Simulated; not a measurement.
# Rh4Bi8, a composed functional: a self-consistent calculation at fixed positions

Program: an electronic-structure code (development build), plane waves with its own PAW datasets. The cell is a known structure type with other elements put in, at an estimated volume. It was generated, and needn't be a real material.

## Input

Lengths are in Å, energies in eV and positions fractional. Keys for the starting density, mixing and convergence are left out.

```yaml
crystal:
  lattice:
    - [6.666166, 0.0, 0.0]
    - [0.0, 6.666166, 0.0]
    - [0.0, 0.0, 6.666166]
  atoms:
    - { symbol: Rh, position: [0.0, 0.0, 0.0] }
    - { symbol: Rh, position: [0.5, 0.0, 0.5] }
    - { symbol: Rh, position: [0.5, 0.5, 0.0] }
    - { symbol: Rh, position: [0.0, 0.5, 0.5] }
    - { symbol: Bi, position: [0.371, 0.371, 0.371] }
    - { symbol: Bi, position: [0.129, 0.629, 0.871] }
    - { symbol: Bi, position: [0.871, 0.129, 0.629] }
    - { symbol: Bi, position: [0.629, 0.871, 0.129] }
    - { symbol: Bi, position: [0.629, 0.629, 0.629] }
    - { symbol: Bi, position: [0.871, 0.371, 0.129] }
    - { symbol: Bi, position: [0.129, 0.871, 0.371] }
    - { symbol: Bi, position: [0.371, 0.129, 0.871] }
kpoints:
  mp_grid: { grid: [3, 3, 3], shift: [0.5, 0.5, 0.5] }
magnetization:
  spin_polarized: false
scf:
  occupations: { method: cold, width: 0.0243 }
  lower_state_search: "off"
hamiltonian:
  pseudopotentials: { kind: paw }
  xc:
    exchange: { pbe: { weight: 1.0, kappa: 1.037, mu: 0.1429 } }
    correlation: pbe
basis:
  ecutwfc: 420
```

## Result

- Free energy: -123501.0018 eV per cell, -10291.7501 eV per atom (its zero depends on the PAW datasets)
- Energy extrapolated to zero smearing: -123500.9967 eV per cell
- Valence electrons: 188
- k-points at the start of the run: 4
- Spin: not polarised

Electrons near each atom are the smooth valence density's integral over a sphere (radii in Å: Rh 1.40, Bi 1.40). The spheres may overlap, only waves up to 11 Å⁻¹ are summed, and the values aren't ionic charges.

| Atom | Electrons |
|---|---|
| Rh 1 | 16.31 |
| Rh 2 | 16.31 |
| Rh 3 | 16.31 |
| Rh 4 | 16.31 |
| Bi 5 | 12.87 |
| Bi 6 | 12.87 |
| Bi 7 | 12.87 |
| Bi 8 | 12.87 |
| Bi 9 | 12.87 |
| Bi 10 | 12.87 |
| Bi 11 | 12.87 |
| Bi 12 | 12.87 |

Long-wave Fourier components of the smooth valence density, as the integral over the cell of the density times exp(-iG·r), in electrons:

| h k l | d, Å | Re | Im |
|---|---|---|---|
| 1 1 1 | 3.849 | 25.2 | 0.00 |
| 1 1 -1 | 3.849 | 25.2 | 0.00 |
| 1 -1 1 | 3.849 | 25.2 | 0.00 |
| 1 -1 -1 | 3.849 | 25.2 | 0.00 |
| 0 0 2 | 3.333 | 43.1 | 0.00 |
| 0 2 0 | 3.333 | 43.1 | 0.00 |
| 2 0 0 | 3.333 | 43.1 | 0.00 |
| 0 2 1 | 2.981 | 45.2 | 0.00 |
| 0 2 -1 | 2.981 | -45.2 | 0.00 |
| 1 0 2 | 2.981 | 45.2 | 0.00 |
| 1 0 -2 | 2.981 | -45.2 | 0.00 |
| 2 1 0 | 2.981 | 45.2 | 0.00 |
| 2 -1 0 | 2.981 | -45.2 | 0.00 |
| 1 1 2 | 2.721 | -28.0 | 0.00 |

This state isn't known to be the ground state.
